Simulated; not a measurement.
# H4Si3Zr4, LDA: a self-consistent calculation at fixed positions

Program: an electronic-structure code (development build), plane waves with its own PAW datasets. The cell is a crystal's, with a point defect. It was generated, and needn't be a real material.

## Input

Lengths are in Å, energies in eV and positions fractional. Keys for the starting density, mixing and convergence are left out.

```yaml
crystal:
  lattice:
    - [6.325017, -0.00035, -0.027122]
    - [-0.000175, 3.165789, 0.002191]
    - [3.131686, 0.004806, 7.200686]
  atoms:
    - { symbol: H, position: [0.150804, 0.577853, 0.668092] }
    - { symbol: H, position: [0.687401, 0.495086, 0.611428] }
    - { symbol: H, position: [0.054612, 0.947556, 0.385768] }
    - { symbol: H, position: [0.575309, 0.981617, 0.370581] }
    - { symbol: Si, position: [0.983048, 0.996177, 0.987475] }
    - { symbol: Si, position: [0.469273, 0.965858, 0.010603] }
    - { symbol: Si, position: [0.766929, 0.545412, 0.015164] }
    - { symbol: Zr, position: [0.355976, 0.522507, 0.269403] }
    - { symbol: Zr, position: [0.852684, 0.480152, 0.260998] }
    - { symbol: Zr, position: [0.388689, 0.956965, 0.739723] }
    - { symbol: Zr, position: [0.886283, 0.96004, 0.745182] }
kpoints:
  mp_grid: { grid: [3, 6, 3], shift: [0.5, 0.0, 0.0] }
magnetization:
  spin_polarized: false
scf:
  occupations: { method: methfessel_paxton, width: 0.1915 }
  lower_state_search: "off"
hamiltonian:
  pseudopotentials: { kind: paw }
  xc: lda
basis:
  ecutwfc: 420
```

## Result

- Free energy: -18194.3599 eV per cell, -1654.0327 eV per atom (its zero depends on the PAW datasets)
- Energy extrapolated to zero smearing: -18194.3596 eV per cell
- Valence electrons: 64
- k-points at the start of the run: 28
- Spin: not polarised

Electrons near each atom are the smooth valence density's integral over a sphere (radii in Å: H 0.66, Si 1.40, Zr 1.40). The spheres may overlap, only waves up to 11 Å⁻¹ are summed, and the values aren't ionic charges.

| Atom | Electrons |
|---|---|
| H 1 | 0.64 |
| H 2 | 0.59 |
| H 3 | 0.60 |
| H 4 | 0.60 |
| Si 5 | 4.78 |
| Si 6 | 4.09 |
| Si 7 | 5.08 |
| Zr 8 | 10.36 |
| Zr 9 | 10.51 |
| Zr 10 | 10.26 |
| Zr 11 | 10.67 |

Long-wave Fourier components of the smooth valence density, as its integral over the cell times exp(-iG·r), in electrons:

| h k l | d, Å | Re | Im |
|---|---|---|---|
| 0 0 1 | 7.214 | 4.45 | -0.06 |
| 1 0 0 | 5.811 | 0.34 | 3.21 |
| 1 0 1 | 5.775 | 1.36 | 3.71 |
| 1 0 -1 | 3.844 | 0.28 | 1.43 |
| 1 0 2 | 3.813 | 0.75 | 2.08 |
| 0 0 2 | 3.607 | -23.6 | 1.19 |
| 0 1 0 | 3.166 | 1.09 | 4.88 |
| 2 0 1 | 3.162 | 1.19 | 5.15 |
| 2 0 0 | 2.905 | 0.08 | 21.5 |
| 0 1 1 | 2.900 | -1.34 | 20.8 |
| 0 1 -1 | 2.897 | 4.44 | -20.6 |
| 2 0 2 | 2.887 | 1.14 | -19.8 |
| 1 -1 0 | 2.781 | -1.18 | -0.29 |
| 1 1 0 | 2.779 | 1.26 | -1.85 |

This state isn't known to be the ground state.
